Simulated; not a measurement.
# Rh2P2Ca, PBE: a self-consistent calculation at fixed positions

Program: an electronic-structure code (development build), plane waves with its own PAW datasets. The cell is a known structure type with other elements put in, then strained and with its atoms displaced. It was generated, and needn't be a real material.

## Input

Lengths are in Å, energies in eV and positions fractional. Keys for the starting density, mixing and convergence are left out.

```yaml
crystal:
  lattice:
    - [1.944664, 3.362166, 0.019435]
    - [-1.994604, 3.390999, 0.070261]
    - [-0.086043, 0.087669, 6.804588]
  atoms:
    - { symbol: Rh, position: [0.33408, 0.327612, 0.609754] }
    - { symbol: Rh, position: [0.665816, 0.653953, 0.394285] }
    - { symbol: P, position: [0.317653, 0.333499, 0.256749] }
    - { symbol: P, position: [0.669524, 0.686186, 0.735298] }
    - { symbol: Ca, position: [0.97812, 0.981232, 0.987547] }
kpoints:
  mp_grid: { grid: [5, 5, 3], shift: [0.0, 0.5, 0.0] }
magnetization:
  spin_polarized: false
scf:
  occupations: { method: fermi_dirac }
  lower_state_search: "off"
hamiltonian:
  pseudopotentials: { kind: paw }
  xc: pbe
basis:
  ecutwfc: 420
```

## Result

- Free energy: -16137.9113 eV per cell, -3227.5823 eV per atom (its zero depends on the PAW datasets)
- Energy extrapolated to zero smearing: -16137.8539 eV per cell
- Valence electrons: 54
- k-points at the start of the run: 38
- Spin: not polarised

Electrons near each atom are the smooth valence density's integral over a sphere (radii in Å: Rh 1.40, P 1.39, Ca 1.40). The spheres may overlap, only waves up to 11 Å⁻¹ are summed, and the values aren't ionic charges.

| Atom | Electrons |
|---|---|
| Rh 1 | 16.47 |
| Rh 2 | 16.45 |
| P 3 | 4.76 |
| P 4 | 4.92 |
| Ca 5 | 8.56 |

Long-wave Fourier components of the smooth valence density, as its integral over the cell times exp(-iG·r), in electrons:

| h k l | d, Å | Re | Im |
|---|---|---|---|
| 0 0 1 | 6.801 | -16.0 | 0.97 |
| 0 1 0 | 3.423 | -8.06 | 0.15 |
| 0 0 2 | 3.401 | 6.69 | 0.63 |
| 1 0 0 | 3.381 | -7.66 | 0.78 |
| 1 1 0 | 3.376 | -7.81 | 0.98 |
| 0 1 1 | 3.102 | 23.0 | 2.19 |
| 1 1 1 | 3.055 | 4.51 | 1.70 |
| 1 0 -1 | 3.038 | 5.74 | 0.35 |
| 1 0 1 | 3.017 | 22.5 | 0.75 |
| 0 1 -1 | 3.015 | 6.01 | -0.25 |
| 1 1 -1 | 2.993 | 22.4 | 2.54 |
| 0 1 2 | 2.456 | -11.0 | 0.70 |
| 1 1 2 | 2.427 | 18.2 | 2.28 |
| 1 0 -2 | 2.408 | 17.7 | 0.21 |

This state isn't known to be the ground state.
